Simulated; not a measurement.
# CuCoRh2, PBE: a self-consistent calculation at fixed positions

Program: an electronic-structure code (development build), plane waves with its own PAW datasets. The cell is a known structure type with other elements put in, at an estimated volume. It was generated, and needn't be a real material.

## Input

Lengths are in Å, energies in eV and positions fractional. Keys for the starting density, mixing and convergence are left out.

```yaml
crystal:
  lattice:
    - [3.498791, 0.0, 0.0]
    - [-1.749395, 3.030043, 0.0]
    - [0.0, 0.0, 4.43779]
  atoms:
    - { symbol: Cu, position: [0.0, 0.0, 0.0] }
    - { symbol: Co, position: [0.0, 0.0, 0.5] }
    - { symbol: Rh, position: [0.33333, 0.66667, 0.2703] }
    - { symbol: Rh, position: [0.66667, 0.33333, 0.7297] }
kpoints:
  mp_grid: { grid: [6, 6, 4], shift: [0.0, 0.0, 0.5] }
magnetization:
  spin_polarized: false
scf:
  occupations: { method: fermi_dirac }
  lower_state_search: "off"
hamiltonian:
  pseudopotentials: { kind: paw }
  xc: pbe
basis:
  ecutwfc: 420
```

## Result

- Free energy: -24552.8764 eV per cell, -6138.2191 eV per atom (its zero depends on the PAW datasets)
- Energy extrapolated to zero smearing: -24552.7684 eV per cell
- Valence electrons: 70
- k-points at the start of the run: 20
- Spin: not polarised

Electrons near each atom are the smooth valence density's integral over a sphere (radii in Å: Cu 1.40, Co 1.39, Rh 1.40). The spheres may overlap, only waves up to 11 Å⁻¹ are summed, and the values aren't ionic charges.

| Atom | Electrons |
|---|---|
| Cu 1 | 19.75 |
| Co 2 | 18.16 |
| Rh 3 | 16.72 |
| Rh 4 | 16.72 |

Long-wave Fourier components of the smooth valence density, as its integral over the cell times exp(-iG·r), in electrons:

| h k l | d, Å | Re | Im |
|---|---|---|---|
| 0 0 1 | 4.438 | -1.47 | 0.00 |
| 0 1 0 | 3.030 | 16.5 | 0.00 |
| 1 0 0 | 3.030 | 16.5 | 0.00 |
| 1 -1 0 | 3.030 | 16.5 | 0.00 |
| 0 1 1 | 2.502 | 18.4 | 0.00 |
| 0 1 -1 | 2.502 | -12.3 | 0.00 |
| 1 0 1 | 2.502 | -12.3 | 0.00 |
| 1 0 -1 | 2.502 | 18.4 | 0.00 |
| 1 -1 1 | 2.502 | 18.4 | 0.00 |
| 1 -1 -1 | 2.502 | -12.3 | 0.00 |
| 0 0 2 | 2.219 | 7.67 | 0.00 |
| 0 1 2 | 1.790 | 21.8 | 0.00 |
| 0 1 -2 | 1.790 | 26.6 | 0.00 |
| 1 0 2 | 1.790 | 26.6 | 0.00 |

This state isn't known to be the ground state.
